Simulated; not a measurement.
# PdCs2Cl6, PBE with spin-orbit coupling: a self-consistent calculation at fixed positions

Program: an electronic-structure code (development build), plane waves with its own PAW datasets. The cell is a known structure type with other elements put in, at an estimated volume. It was generated, and needn't be a real material.

## Input

Lengths are in Å, energies in eV and positions fractional. Keys for the starting density, mixing and convergence are left out.

```yaml
crystal:
  lattice:
    - [0.0, 4.906788, 4.906788]
    - [4.906788, 0.0, 4.906788]
    - [4.906788, 4.906788, 0.0]
  atoms:
    - { symbol: Pd, position: [0.0, 0.0, 0.0] }
    - { symbol: Cs, position: [0.25, 0.25, 0.25] }
    - { symbol: Cs, position: [0.75, 0.75, 0.75] }
    - { symbol: Cl, position: [0.75, 0.25, 0.25] }
    - { symbol: Cl, position: [0.25, 0.75, 0.25] }
    - { symbol: Cl, position: [0.25, 0.75, 0.75] }
    - { symbol: Cl, position: [0.75, 0.25, 0.75] }
    - { symbol: Cl, position: [0.25, 0.25, 0.75] }
    - { symbol: Cl, position: [0.75, 0.75, 0.25] }
kpoints:
  mp_grid: { grid: [3, 3, 3], shift: [0.0, 0.0, 0.0] }
magnetization:
  noncollinear: true
  spin_orbit: true
scf:
  occupations: { method: fermi_dirac }
hamiltonian:
  pseudopotentials: { kind: paw_fr }
  xc: pbe
basis:
  ecutwfc: 420
```

## Result

- Free energy: -24812.0444 eV per cell, -2756.8938 eV per atom (its zero depends on the PAW datasets)
- Energy extrapolated to zero smearing: -24812.0357 eV per cell
- Valence electrons: 78
- k-points at the start of the run: 4
- Spin: spinor wavefunctions, with every site's spin moment under 0.01 μB

Electrons near each atom are the smooth valence density's integral over a sphere (radii in Å: Pd 1.40, Cs 1.40, Cl 1.28). The spheres may overlap, only waves up to 11 Å⁻¹ are summed, and the values aren't ionic charges.

| Atom | Electrons |
|---|---|
| Pd 1 | 17.09 |
| Cs 2 | 6.72 |
| Cs 3 | 6.72 |
| Cl 4 | 6.14 |
| Cl 5 | 6.14 |
| Cl 6 | 6.14 |
| Cl 7 | 6.14 |
| Cl 8 | 6.14 |
| Cl 9 | 6.14 |

Long-wave Fourier components of the smooth valence density, as its integral over the cell times exp(-iG·r), in electrons:

| h k l | d, Å | Re | Im |
|---|---|---|---|
| 0 0 1 | 5.666 | 15.6 | 0.00 |
| 0 1 0 | 5.666 | 15.6 | 0.00 |
| 1 0 0 | 5.666 | 15.6 | 0.00 |
| 1 1 1 | 5.666 | 15.6 | 0.00 |
| 0 1 1 | 4.907 | 14.1 | 0.00 |
| 1 0 1 | 4.907 | 14.1 | 0.00 |
| 1 1 0 | 4.907 | 14.1 | 0.00 |
| 0 1 -1 | 3.470 | 11.9 | 0.00 |
| 1 0 -1 | 3.470 | 11.9 | 0.00 |
| 1 1 2 | 3.470 | 11.9 | 0.00 |
| 1 2 1 | 3.470 | 11.9 | 0.00 |
| 1 -1 0 | 3.470 | 11.9 | 0.00 |
| 2 1 1 | 3.470 | 11.9 | 0.00 |
| 0 1 2 | 2.959 | 11.4 | 0.00 |

This state isn't known to be the ground state.
